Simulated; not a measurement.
# MgBe2O2H4, r2SCAN: a self-consistent calculation at fixed positions

Program: an electronic-structure code (development build), plane waves with its own PAW datasets. The cell is a known structure type with other elements put in, then strained and with its atoms displaced. It was generated, and needn't be a real material.

## Input

Lengths are in Å, energies in eV and positions fractional. Keys for the starting density, mixing and convergence are left out.

```yaml
crystal:
  lattice:
    - [3.194158, 3.723789, 0.015958]
    - [3.223866, -3.749527, 0.007197]
    - [0.45934, -0.005576, -3.137397]
  atoms:
    - { symbol: Mg, position: [0.999845, 0.00641, 0.996659] }
    - { symbol: Be, position: [0.246, 0.253139, 0.462321] }
    - { symbol: Be, position: [0.749354, 0.76681, 0.566222] }
    - { symbol: O, position: [0.241399, 0.772138, 0.994124] }
    - { symbol: O, position: [0.769512, 0.235865, 0.000196] }
    - { symbol: H, position: [0.418094, 0.785132, 0.986026] }
    - { symbol: H, position: [0.173097, 0.59382, 0.097784] }
    - { symbol: H, position: [0.577896, 0.193411, 0.050116] }
    - { symbol: H, position: [0.816721, 0.423395, 0.983896] }
kpoints:
  mp_grid: { grid: [4, 4, 6], shift: [0.0, 0.0, 0.0] }
magnetization:
  spin_polarized: false
scf:
  occupations: { method: gaussian, width: 0.1061 }
  lower_state_search: "off"
hamiltonian:
  pseudopotentials: { kind: paw }
  xc: r2scan
basis:
  ecutwfc: 500
```

## Result

- Free energy: -3304.5602 eV per cell, -367.1734 eV per atom (its zero depends on the PAW datasets)
- Energy extrapolated to zero smearing: -3304.5525 eV per cell
- Valence electrons: 30
- k-points at the start of the run: 52
- Spin: not polarised

Electrons near each atom are the smooth valence density's integral over a sphere (radii in Å: Mg 1.40, Be 1.31, O 0.95, H 0.66). The spheres may overlap, only waves up to 11 Å⁻¹ are summed, and the values aren't ionic charges.

| Atom | Electrons |
|---|---|
| Mg 1 | 10.91 |
| Be 2 | 1.61 |
| Be 3 | 1.61 |
| O 4 | 6.27 |
| O 5 | 6.22 |
| H 6 | 1.41 |
| H 7 | 1.22 |
| H 8 | 1.17 |
| H 9 | 1.20 |

Long-wave Fourier components of the smooth valence density, as its integral over the cell times exp(-iG·r), in electrons:

| h k l | d, Å | Re | Im |
|---|---|---|---|
| 0 1 0 | 4.859 | 9.05 | -0.28 |
| 1 0 0 | 4.823 | 8.90 | -0.03 |
| 1 -1 0 | 3.737 | -1.88 | 0.50 |
| 1 1 0 | 3.177 | 15.9 | -0.77 |
| 0 0 1 | 3.139 | 17.5 | 0.02 |
| 0 1 1 | 2.779 | 6.83 | 0.10 |
| 1 0 1 | 2.768 | 6.77 | 0.21 |
| 0 1 -1 | 2.514 | 7.07 | -0.52 |
| 1 0 -1 | 2.512 | 6.78 | -0.11 |
| 0 2 0 | 2.429 | -2.05 | -0.21 |
| 2 0 0 | 2.411 | -1.87 | 0.53 |
| 1 1 1 | 2.409 | 14.8 | -0.56 |
| 1 -1 -1 | 2.406 | -2.63 | 0.01 |
| 1 -1 1 | 2.401 | -2.52 | 0.55 |

This state isn't known to be the ground state.
